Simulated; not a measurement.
# La2Ge4Si2Li, revPBE with spin-orbit coupling: a self-consistent calculation at fixed positions

Program: an electronic-structure code (development build), plane waves with its own PAW datasets. The cell is strained, with displaced atoms. It was generated, and needn't be a real material.

## Input

Lengths are in Å, energies in eV and positions fractional. Keys for the starting density, mixing and convergence are left out.

```yaml
crystal:
  lattice:
    - [4.124511, 0.053977, -0.016272]
    - [1.925124, -10.189022, 0.137928]
    - [0.017152, 0.060601, -4.351626]
  atoms:
    - { symbol: La, position: [0.201099, 0.674266, 0.99334] }
    - { symbol: La, position: [0.839729, 0.320989, 0.997168] }
    - { symbol: Ge, position: [0.062452, 0.89099, 0.535887] }
    - { symbol: Ge, position: [0.937003, 0.104179, 0.481655] }
    - { symbol: Ge, position: [0.432994, 0.117253, 0.996518] }
    - { symbol: Ge, position: [0.574353, 0.887383, 0.002223] }
    - { symbol: Si, position: [0.298375, 0.431864, 0.499649] }
    - { symbol: Si, position: [0.718784, 0.568606, 0.485371] }
    - { symbol: Li, position: [0.013584, 0.98707, 0.022589] }
kpoints:
  mp_grid: { grid: [5, 2, 4], shift: [0.0, 0.5, 0.0] }
magnetization:
  noncollinear: true
  spin_orbit: true
scf:
  occupations: { method: fermi_dirac }
hamiltonian:
  pseudopotentials: { kind: paw_fr }
  xc: revpbe
basis:
  ecutwfc: 420
```

## Result

- Free energy: -31204.3543 eV per cell, -3467.1505 eV per atom (its zero depends on the PAW datasets)
- Energy extrapolated to zero smearing: -31204.3021 eV per cell
- Valence electrons: 89
- k-points at the start of the run: 20
- Spin: spinor wavefunctions, with every site's spin moment under 0.01 μB

Electrons near each atom are the smooth valence density's integral over a sphere (radii in Å: La 1.40, Ge 1.40, Si 1.40, Li 1.40). The spheres may overlap, only waves up to 11 Å⁻¹ are summed, and the values aren't ionic charges.

| Atom | Electrons |
|---|---|
| La 1 | 8.29 |
| La 2 | 8.28 |
| Ge 3 | 13.14 |
| Ge 4 | 13.12 |
| Ge 5 | 13.07 |
| Ge 6 | 13.11 |
| Si 7 | 3.26 |
| Si 8 | 3.26 |
| Li 9 | 3.90 |

Long-wave Fourier components of the smooth valence density, as its integral over the cell times exp(-iG·r), in electrons:

| h k l | d, Å | Re | Im |
|---|---|---|---|
| 0 1 0 | 10.210 | 28.7 | 0.14 |
| 0 2 0 | 5.105 | 5.27 | 0.20 |
| 0 0 1 | 4.350 | 11.3 | 1.18 |
| 1 0 0 | 4.063 | 6.76 | -0.31 |
| 0 1 -1 | 4.043 | 2.16 | -0.95 |
| 1 1 0 | 4.021 | 9.01 | 0.35 |
| 0 1 1 | 3.962 | -2.11 | 0.38 |
| 1 -1 0 | 3.569 | -4.08 | 0.95 |
| 1 2 0 | 3.486 | -4.83 | 2.01 |
| 0 3 0 | 3.403 | -9.78 | 1.05 |
| 0 2 -1 | 3.358 | -4.70 | 0.54 |
| 0 2 1 | 3.266 | -10.2 | -0.24 |
| 1 0 1 | 2.988 | -27.7 | 0.43 |
| 1 1 1 | 2.955 | -30.7 | 0.68 |

This state isn't known to be the ground state.
